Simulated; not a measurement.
# Ga2P2O8, PBE: a self-consistent calculation at fixed positions

Program: an electronic-structure code (development build), plane waves with its own PAW datasets. The cell matches entry 2310639 of the Crystallography Open Database, at 0.997 times its volume per atom.

## Input

Lengths are in Å, energies in eV and positions fractional. Keys for the starting density, mixing and convergence are left out.

```yaml
crystal:
  lattice:
    - [3.480138, 3.480138, 0.0]
    - [3.480138, -3.480138, 0.0]
    - [0.0, 0.0, -6.859374]
  atoms:
    - { symbol: Ga, position: [0.183, 0.817, 0.75] }
    - { symbol: Ga, position: [0.817, 0.183, 0.25] }
    - { symbol: P, position: [0.327, 0.327, 0.0] }
    - { symbol: P, position: [0.673, 0.673, 0.5] }
    - { symbol: O, position: [0.635, 0.277, 0.035] }
    - { symbol: O, position: [0.365, 0.723, 0.535] }
    - { symbol: O, position: [0.277, 0.635, 0.965] }
    - { symbol: O, position: [0.723, 0.365, 0.465] }
    - { symbol: O, position: [0.233, 0.163, 0.818] }
    - { symbol: O, position: [0.767, 0.837, 0.318] }
    - { symbol: O, position: [0.163, 0.233, 0.182] }
    - { symbol: O, position: [0.837, 0.767, 0.682] }
kpoints:
  mp_grid: { grid: [4, 4, 3], shift: [0.5, 0.5, 0.0] }
magnetization:
  spin_polarized: false
scf:
  occupations: { method: fermi_dirac }
  lower_state_search: "off"
hamiltonian:
  pseudopotentials: { kind: paw }
  xc: pbe
basis:
  ecutwfc: 420
```

## Result

- Free energy: -13621.8942 eV per cell, -1135.1578 eV per atom (its zero depends on the PAW datasets)
- Energy extrapolated to zero smearing: -13621.8942 eV per cell
- Valence electrons: 84
- k-points at the start of the run: 12
- Spin: not polarised

Electrons near each atom are the smooth valence density's integral over a sphere (radii in Å: Ga 1.40, P 1.39, O 0.95). The spheres may overlap, only waves up to 11 Å⁻¹ are summed, and the values aren't ionic charges.

| Atom | Electrons |
|---|---|
| Ga 1 | 13.79 |
| Ga 2 | 13.79 |
| P 3 | 9.38 |
| P 4 | 9.38 |
| O 5 | 5.94 |
| O 6 | 5.94 |
| O 7 | 5.94 |
| O 8 | 5.94 |
| O 9 | 5.95 |
| O 10 | 5.95 |
| O 11 | 5.95 |
| O 12 | 5.95 |

Long-wave Fourier components of the smooth valence density, as its integral over the cell times exp(-iG·r), in electrons:

| h k l | d, Å | Re | Im |
|---|---|---|---|
| 1 0 0 | 4.922 | 3.77 | 0.00 |
| 0 1 0 | 4.922 | 3.77 | 0.00 |
| 1 0 1 | 3.999 | 23.6 | -14.5 |
| 1 0 -1 | 3.999 | -23.6 | -14.5 |
| 0 1 1 | 3.999 | -23.6 | -14.5 |
| 0 1 -1 | 3.999 | 23.6 | -14.5 |
| 1 1 0 | 3.480 | 17.9 | 0.00 |
| 1 -1 0 | 3.480 | -3.49 | 0.00 |
| 0 0 2 | 3.430 | -10.4 | 0.00 |
| 1 1 1 | 3.103 | 0.00 | 7.30 |
| 1 1 -1 | 3.103 | 0.00 | 7.30 |
| 1 -1 1 | 3.103 | 17.5 | 0.00 |
| 1 -1 -1 | 3.103 | -17.5 | 0.00 |
| 0 1 2 | 2.814 | -18.4 | 0.89 |

This state isn't known to be the ground state.
